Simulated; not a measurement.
# SmO5Ba2Re, r2SCAN: a self-consistent calculation at fixed positions

Program: an electronic-structure code (development build), plane waves with its own PAW datasets. The cell is a crystal's, with a point defect. It was generated, and needn't be a real material.

## Input

Lengths are in Å, energies in eV and positions fractional. Keys for the starting density, mixing and convergence are left out.

```yaml
crystal:
  lattice:
    - [-0.011606, 4.326054, 4.256108]
    - [4.305795, 0.024508, 4.219993]
    - [4.277726, 4.261871, 0.052577]
  atoms:
    - { symbol: Sm, position: [0.515449, 0.484137, 0.509274] }
    - { symbol: O, position: [0.265814, 0.735394, 0.243327] }
    - { symbol: O, position: [0.243575, 0.735722, 0.764659] }
    - { symbol: O, position: [0.771464, 0.248608, 0.751515] }
    - { symbol: O, position: [0.278544, 0.230184, 0.759308] }
    - { symbol: O, position: [0.771429, 0.746256, 0.237211] }
    - { symbol: Ba, position: [0.272863, 0.232681, 0.250713] }
    - { symbol: Ba, position: [0.767392, 0.711213, 0.788486] }
    - { symbol: Re, position: [0.960568, 0.019246, 0.981308] }
kpoints:
  mp_grid: { grid: [4, 4, 4], shift: [0.0, 0.0, 0.0] }
magnetization:
  spin_polarized: false
scf:
  occupations: { method: fermi_dirac, width: 0.0102 }
  lower_state_search: standard
hamiltonian:
  pseudopotentials: { kind: paw }
  xc: r2scan
basis:
  ecutwfc: 500
```

## Result

- Free energy: -33913.0292 eV per cell, -3768.1144 eV per atom (its zero depends on the PAW datasets)
- Energy extrapolated to zero smearing: -33913.0282 eV per cell
- Valence electrons: 81
- k-points at the start of the run: 36
- Spin: not polarised

Electrons near each atom are the smooth valence density's integral over a sphere (radii in Å: Sm 1.40, O 0.95, Ba 1.40, Re 1.40). The spheres may overlap, only waves up to 11 Å⁻¹ are summed, and the values aren't ionic charges.

| Atom | Electrons |
|---|---|
| Sm 1 | 14.18 |
| O 2 | 5.62 |
| O 3 | 5.66 |
| O 4 | 5.84 |
| O 5 | 5.67 |
| O 6 | 5.73 |
| Ba 7 | 7.35 |
| Ba 8 | 7.35 |
| Re 9 | 13.88 |

Long-wave Fourier components of the smooth valence density, as its integral over the cell times exp(-iG·r), in electrons:

| h k l | d, Å | Re | Im |
|---|---|---|---|
| 1 0 0 | 4.966 | -1.03 | -1.61 |
| 1 1 1 | 4.948 | -1.15 | 8.72 |
| 0 1 0 | 4.909 | -1.91 | 2.82 |
| 0 0 1 | 4.867 | 2.33 | 7.17 |
| 0 1 1 | 4.297 | 26.7 | 1.31 |
| 1 0 1 | 4.281 | 15.9 | 4.08 |
| 1 1 0 | 4.211 | 16.2 | 1.71 |
| 1 -1 0 | 3.047 | 18.2 | -1.05 |
| 2 1 1 | 3.034 | 9.50 | 5.14 |
| 1 1 2 | 3.019 | 18.3 | 0.44 |
| 1 2 1 | 3.014 | 18.9 | 1.38 |
| 1 0 -1 | 3.002 | 18.9 | 0.49 |
| 0 1 -1 | 2.971 | 9.23 | 1.32 |
| 2 0 1 | 2.599 | -3.25 | 2.64 |

This state isn't known to be the ground state.
